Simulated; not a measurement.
# In2PdSn4, a composed functional: a self-consistent calculation at fixed positions

Program: an electronic-structure code (development build), plane waves with its own PAW datasets. The cell is a known structure type with other elements put in, at an estimated volume. It was generated, and needn't be a real material.

## Input

Lengths are in Å, energies in eV and positions fractional. Keys for the starting density, mixing and convergence are left out.

```yaml
crystal:
  lattice:
    - [0.0, 5.810531, 0.0]
    - [5.810531, 0.0, 0.0]
    - [2.905265, 2.905265, -5.808632]
  atoms:
    - { symbol: In, position: [0.5, 0.5, 0.0] }
    - { symbol: In, position: [0.75, 0.25, 0.5] }
    - { symbol: Pd, position: [0.0, 0.0, 0.0] }
    - { symbol: Sn, position: [0.375, 0.375, 0.75] }
    - { symbol: Sn, position: [0.625, 0.125, 0.25] }
    - { symbol: Sn, position: [0.875, 0.875, 0.75] }
    - { symbol: Sn, position: [0.125, 0.625, 0.25] }
kpoints:
  mp_grid: { grid: [4, 4, 3], shift: [0.5, 0.5, 0.0] }
magnetization:
  spin_polarized: false
scf:
  occupations: { method: fermi_dirac }
  lower_state_search: "off"
hamiltonian:
  pseudopotentials: { kind: paw }
  xc: { exchange: r2scan, correlation: pbesol }
basis:
  ecutwfc: 500
```

## Result

- Free energy: -42420.7851 eV per cell, -6060.1122 eV per atom (its zero depends on the PAW datasets)
- Energy extrapolated to zero smearing: -42420.7225 eV per cell
- Valence electrons: 100
- k-points at the start of the run: 24
- Spin: not polarised

Electrons near each atom are the smooth valence density's integral over a sphere (radii in Å: In 1.40, Pd 1.40, Sn 1.40). The spheres may overlap, only waves up to 11 Å⁻¹ are summed, and the values aren't ionic charges.

| Atom | Electrons |
|---|---|
| In 1 | 12.00 |
| In 2 | 11.99 |
| Pd 3 | 17.56 |
| Sn 4 | 12.42 |
| Sn 5 | 12.43 |
| Sn 6 | 12.43 |
| Sn 7 | 12.43 |

Long-wave Fourier components of the smooth valence density, as its integral over the cell times exp(-iG·r), in electrons:

| h k l | d, Å | Re | Im |
|---|---|---|---|
| 0 0 1 | 5.809 | 15.9 | 0.00 |
| 0 1 0 | 5.197 | 4.89 | -10.6 |
| 0 1 1 | 5.197 | 4.87 | 10.6 |
| 1 0 0 | 5.197 | 4.88 | 10.6 |
| 1 0 1 | 5.197 | 4.88 | -10.6 |
| 1 -1 0 | 4.109 | 14.2 | 0.01 |
| 1 1 1 | 4.109 | 14.2 | 0.00 |
| 1 -1 1 | 3.354 | 29.2 | 35.5 |
| 1 -1 -1 | 3.354 | 29.2 | -35.5 |
| 1 1 2 | 3.354 | 29.2 | -35.5 |
| 1 1 0 | 3.354 | 29.2 | 35.5 |
| 0 1 2 | 3.222 | 4.21 | -8.10 |
| 0 1 -1 | 3.222 | 4.21 | 8.11 |
| 1 0 2 | 3.222 | 4.22 | 8.10 |

This state isn't known to be the ground state.
